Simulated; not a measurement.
# Rh3In3Tm2, r2SCAN: a self-consistent calculation at fixed positions

Program: an electronic-structure code (development build), plane waves with its own PAW datasets. The cell is a crystal's, with a point defect. It was generated, and needn't be a real material.

## Input

Lengths are in Å, energies in eV and positions fractional. Keys for the starting density, mixing and convergence are left out.

```yaml
crystal:
  lattice:
    - [3.677554, 6.552567, 0.038481]
    - [-3.67696, 6.552224, 0.025698]
    - [0.00651, 0.018868, 3.796037]
  atoms:
    - { symbol: Rh, position: [0.007904, 0.978985, 0.491155] }
    - { symbol: In, position: [0.745349, 0.255188, 0.02119] }
    - { symbol: In, position: [0.275429, 0.007884, 0.990262] }
    - { symbol: In, position: [0.990484, 0.750613, 0.001687] }
    - { symbol: Tm, position: [0.618948, 0.988756, 0.472408] }
    - { symbol: Tm, position: [0.998216, 0.410046, 0.521685] }
    - { symbol: Rh, position: [0.339105, 0.341271, 0.977221] }
    - { symbol: Rh, position: [0.666154, 0.667156, 0.990166] }
kpoints:
  mp_grid: { grid: [3, 3, 5], shift: [0.5, 0.0, 0.0] }
magnetization:
  spin_polarized: false
scf:
  occupations: { method: fermi_dirac }
  lower_state_search: standard
hamiltonian:
  pseudopotentials: { kind: paw }
  xc: r2scan
basis:
  ecutwfc: 500
```

## Result

- Free energy: -61927.8479 eV per cell, -7740.9810 eV per atom (its zero depends on the PAW datasets)
- Energy extrapolated to zero smearing: -61927.4851 eV per cell
- Valence electrons: 136
- k-points at the start of the run: 23
- Spin: not polarised

Electrons near each atom are the smooth valence density's integral over a sphere (radii in Å: Rh 1.40, In 1.40, Tm 1.40). The spheres may overlap, only waves up to 11 Å⁻¹ are summed, and the values aren't ionic charges.

| Atom | Electrons |
|---|---|
| Rh 1 | 16.38 |
| In 2 | 11.56 |
| In 3 | 11.56 |
| In 4 | 11.69 |
| Tm 5 | 20.95 |
| Tm 6 | 20.90 |
| Rh 7 | 16.16 |
| Rh 8 | 16.22 |

Long-wave Fourier components of the smooth valence density, as its integral over the cell times exp(-iG·r), in electrons:

| h k l | d, Å | Re | Im |
|---|---|---|---|
| 1 1 0 | 6.552 | -24.2 | 3.79 |
| 1 0 0 | 6.414 | 14.1 | 14.6 |
| 0 1 0 | 6.413 | 13.3 | -7.72 |
| 0 0 1 | 3.796 | 4.44 | 0.47 |
| 2 1 0 | 3.756 | 16.0 | -7.21 |
| 1 2 0 | 3.756 | 18.7 | 8.99 |
| 1 -1 0 | 3.677 | 1.24 | 1.84 |
| 1 1 1 | 3.299 | 12.9 | -4.30 |
| 1 0 1 | 3.278 | -16.9 | -7.54 |
| 2 2 0 | 3.276 | 1.37 | 4.36 |
| 1 1 -1 | 3.271 | 7.29 | 0.83 |
| 0 1 1 | 3.269 | -16.5 | 0.04 |
| 0 1 -1 | 3.264 | -19.0 | 12.2 |
| 1 0 -1 | 3.256 | -25.3 | -12.1 |

This state isn't known to be the ground state.
